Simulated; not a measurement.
# TaCuN2, a composed functional: a self-consistent calculation at fixed positions

Program: an electronic-structure code (development build), plane waves with its own PAW datasets. The cell is strained, with displaced atoms. It was generated, and needn't be a real material.

## Input

Lengths are in Å, energies in eV and positions fractional. Keys for the starting density, mixing and convergence are left out.

```yaml
crystal:
  lattice:
    - [3.09751, -0.004772, -0.009256]
    - [-1.552887, 2.614587, 0.127335]
    - [-0.014402, -1.478839, 5.510547]
  atoms:
    - { symbol: Ta, position: [0.505833, 0.998274, 0.508699] }
    - { symbol: Cu, position: [0.960523, 0.96801, 0.990798], spin: 1.0 }
    - { symbol: "N", position: [0.076582, 0.252912, 0.333494] }
    - { symbol: "N", position: [0.857941, 0.735663, 0.621033] }
kpoints:
  mp_grid: { grid: [4, 4, 2], shift: [0, 0, 0] }
magnetization:
  spin_polarized: true
scf:
  occupations: { method: fermi_dirac, width: 0.1407 }
hamiltonian:
  pseudopotentials: { kind: paw }
  xc: { exchange: pbe, correlation: pbe, exx: { coeff: 0.236 } }
basis:
  ecutwfc: 420
```

## Result

The hybrid ran on the mesh above. Its free energy and density were then corrected to a 7×7×3 mesh, by adding the change that a PBE run showed between the two meshes.

- Free energy: -17322.3168 eV per cell, -4330.5792 eV per atom (its zero depends on the PAW datasets)
- Valence electrons: 42
- k-points at the start of the run: 20
- Spin: collinear, with every site's spin moment under 0.01 μB

Electrons near each atom are the smooth valence density's integral over a sphere (radii in Å: Ta 1.40, Cu 1.40, N 1.02). The spheres may overlap, only waves up to 11 Å⁻¹ are summed, and the values aren't ionic charges.

| Atom | Electrons |
|---|---|
| Ta 1 | 12.81 |
| Cu 2 | 18.60 |
| N 3 | 5.28 |
| N 4 | 5.56 |

Long-wave Fourier components of the smooth valence density, as its integral over the cell times exp(-iG·r), in electrons:

| h k l | d, Å | Re | Im |
|---|---|---|---|
| 0 0 1 | 5.574 | 1.51 | 0.69 |
| 0 0 2 | 2.787 | 18.5 | 0.51 |
| 1 -1 0 | 2.654 | 11.9 | 1.56 |
| 1 0 0 | 2.644 | 12.6 | 4.60 |
| 0 1 0 | 2.555 | 18.1 | 2.76 |
| 0 1 -1 | 2.537 | 13.0 | 1.01 |
| 1 0 -1 | 2.503 | 18.3 | 2.56 |
| 1 -1 1 | 2.501 | 19.8 | 1.40 |
| 1 -1 -1 | 2.303 | 11.8 | -0.29 |
| 1 0 1 | 2.288 | 11.6 | 1.63 |
| 0 1 1 | 2.155 | 4.07 | 2.62 |
| 0 1 -2 | 2.123 | 11.4 | 2.58 |
| 1 0 -2 | 2.039 | 4.36 | 1.54 |
| 1 -1 2 | 2.033 | 4.17 | 0.64 |

This state isn't known to be the ground state.
